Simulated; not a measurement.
# PbVO3Ga, PBE: a self-consistent calculation at fixed positions

Program: an electronic-structure code (development build), plane waves with its own PAW datasets. The cell is a crystal's, with a point defect. It was generated, and needn't be a real material.

## Input

Lengths are in Å, energies in eV and positions fractional. Keys for the starting density, mixing and convergence are left out.

```yaml
crystal:
  lattice:
    - [4.152198, -0.003625, 0.007949]
    - [-0.003625, 4.136609, -0.012983]
    - [0.009773, -0.015962, 5.077742]
  atoms:
    - { symbol: Pb, position: [0.026559, 0.008816, 0.991759] }
    - { symbol: V, position: [0.504841, 0.528216, 0.555069] }
    - { symbol: O, position: [0.466643, 0.511495, 0.194715] }
    - { symbol: O, position: [0.457515, 0.01266, 0.701457] }
    - { symbol: O, position: [0.007223, 0.528361, 0.666806] }
    - { symbol: Ga, position: [0.903785, 0.926259, 0.457475] }
kpoints:
  mp_grid: { grid: [4, 4, 4], shift: [0.0, 0.5, 0.5] }
magnetization:
  spin_polarized: false
scf:
  occupations: { method: fermi_dirac, width: 0.0519 }
  lower_state_search: "off"
hamiltonian:
  pseudopotentials: { kind: paw }
  xc: pbe
basis:
  ecutwfc: 420
```

## Result

- Free energy: -20301.7841 eV per cell, -3383.6307 eV per atom (its zero depends on the PAW datasets)
- Energy extrapolated to zero smearing: -20301.7649 eV per cell
- Valence electrons: 58
- k-points at the start of the run: 32
- Spin: not polarised

Electrons near each atom are the smooth valence density's integral over a sphere (radii in Å: Pb 1.40, V 1.40, O 0.95, Ga 1.40). The spheres may overlap, only waves up to 11 Å⁻¹ are summed, and the values aren't ionic charges.

| Atom | Electrons |
|---|---|
| Pb 1 | 12.01 |
| V 2 | 12.50 |
| O 3 | 5.53 |
| O 4 | 5.59 |
| O 5 | 5.62 |
| Ga 6 | 12.37 |

Long-wave Fourier components of the smooth valence density, as its integral over the cell times exp(-iG·r), in electrons:

| h k l | d, Å | Re | Im |
|---|---|---|---|
| 0 0 1 | 5.078 | -12.6 | 5.98 |
| 1 0 0 | 4.152 | 3.41 | 2.01 |
| 0 1 0 | 4.136 | 4.22 | 6.75 |
| 1 0 1 | 3.220 | 7.90 | -7.09 |
| 0 1 -1 | 3.217 | 6.60 | -6.28 |
| 1 0 -1 | 3.208 | 4.15 | -6.04 |
| 0 1 1 | 3.197 | 7.74 | -5.98 |
| 1 -1 0 | 2.933 | 19.9 | 0.88 |
| 1 1 0 | 2.928 | 15.1 | 5.29 |
| 1 -1 1 | 2.548 | -1.47 | -11.8 |
| 0 0 2 | 2.539 | 10.5 | -7.94 |
| 1 1 -1 | 2.538 | -2.97 | 2.25 |
| 1 1 1 | 2.535 | 2.86 | -15.9 |
| 1 -1 -1 | 2.532 | -6.96 | 8.17 |

This state isn't known to be the ground state.
